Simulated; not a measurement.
# Rh4Ge2Ca4, PBEsol: a self-consistent calculation at fixed positions

Program: an electronic-structure code (development build), plane waves with its own PAW datasets. The cell is a known structure type with other elements put in, at an estimated volume. It was generated, and needn't be a real material.

## Input

Lengths are in Å, energies in eV and positions fractional. Keys for the starting density, mixing and convergence are left out.

```yaml
crystal:
  lattice:
    - [-4.989577, 0.0, 2.771419]
    - [0.0, 0.0, 5.542837]
    - [0.0, 7.634643, 2.771419]
  atoms:
    - { symbol: Rh, position: [0.82116, 0.56043, 0.25272] }
    - { symbol: Rh, position: [0.17884, 0.63431, 0.74728] }
    - { symbol: Rh, position: [0.67884, 0.63159, 0.75272] }
    - { symbol: Rh, position: [0.32116, 0.06315, 0.24728] }
    - { symbol: Ge, position: [0.0, 0.3574, 0.0] }
    - { symbol: Ge, position: [0.5, 0.6074, 0.5] }
    - { symbol: Ca, position: [0.83136, 0.97979, 0.40606] }
    - { symbol: Ca, position: [0.16864, 0.21721, 0.59394] }
    - { symbol: Ca, position: [0.66864, 0.06115, 0.90606] }
    - { symbol: Ca, position: [0.33136, 0.63585, 0.09394] }
kpoints:
  mp_grid: { grid: [4, 4, 3], shift: [0.5, 0.0, 0.5] }
magnetization:
  spin_polarized: false
scf:
  occupations: { method: fermi_dirac, width: 0.0199 }
  lower_state_search: "off"
hamiltonian:
  pseudopotentials: { kind: paw }
  xc: pbesol
basis:
  ecutwfc: 420
```

## Result

- Free energy: -41042.8674 eV per cell, -4104.2867 eV per atom (its zero depends on the PAW datasets)
- Energy extrapolated to zero smearing: -41042.8630 eV per cell
- Valence electrons: 136
- k-points at the start of the run: 16
- Spin: not polarised

Electrons near each atom are the smooth valence density's integral over a sphere (radii in Å: Rh 1.40, Ge 1.40, Ca 1.40). The spheres may overlap, only waves up to 11 Å⁻¹ are summed, and the values aren't ionic charges.

| Atom | Electrons |
|---|---|
| Rh 1 | 16.32 |
| Rh 2 | 16.32 |
| Rh 3 | 16.32 |
| Rh 4 | 16.32 |
| Ge 5 | 13.16 |
| Ge 6 | 13.16 |
| Ca 7 | 8.50 |
| Ca 8 | 8.50 |
| Ca 9 | 8.50 |
| Ca 10 | 8.50 |

Long-wave Fourier components of the smooth valence density, as its integral over the cell times exp(-iG·r), in electrons:

| h k l | d, Å | Re | Im |
|---|---|---|---|
| 0 1 0 | 4.619 | -24.3 | 15.1 |
| 0 1 1 | 4.619 | -15.1 | -24.3 |
| 1 1 0 | 4.619 | -15.1 | -24.3 |
| 1 1 1 | 4.619 | -24.3 | 15.1 |
| 1 0 1 | 4.177 | 10.6 | 0.00 |
| 1 0 -1 | 4.177 | 10.6 | 0.00 |
| 0 0 2 | 3.817 | -18.9 | 0.00 |
| 1 1 2 | 3.510 | 7.38 | 4.94 |
| 0 1 2 | 3.510 | 4.94 | -7.38 |
| 0 1 -1 | 3.510 | 7.39 | 4.94 |
| 1 1 -1 | 3.510 | 4.94 | -7.39 |
| 1 0 2 | 3.032 | -19.6 | 0.01 |
| 1 0 -2 | 3.032 | 19.6 | 0.01 |
| 1 -1 0 | 2.804 | 2.53 | 6.88 |

This state isn't known to be the ground state.
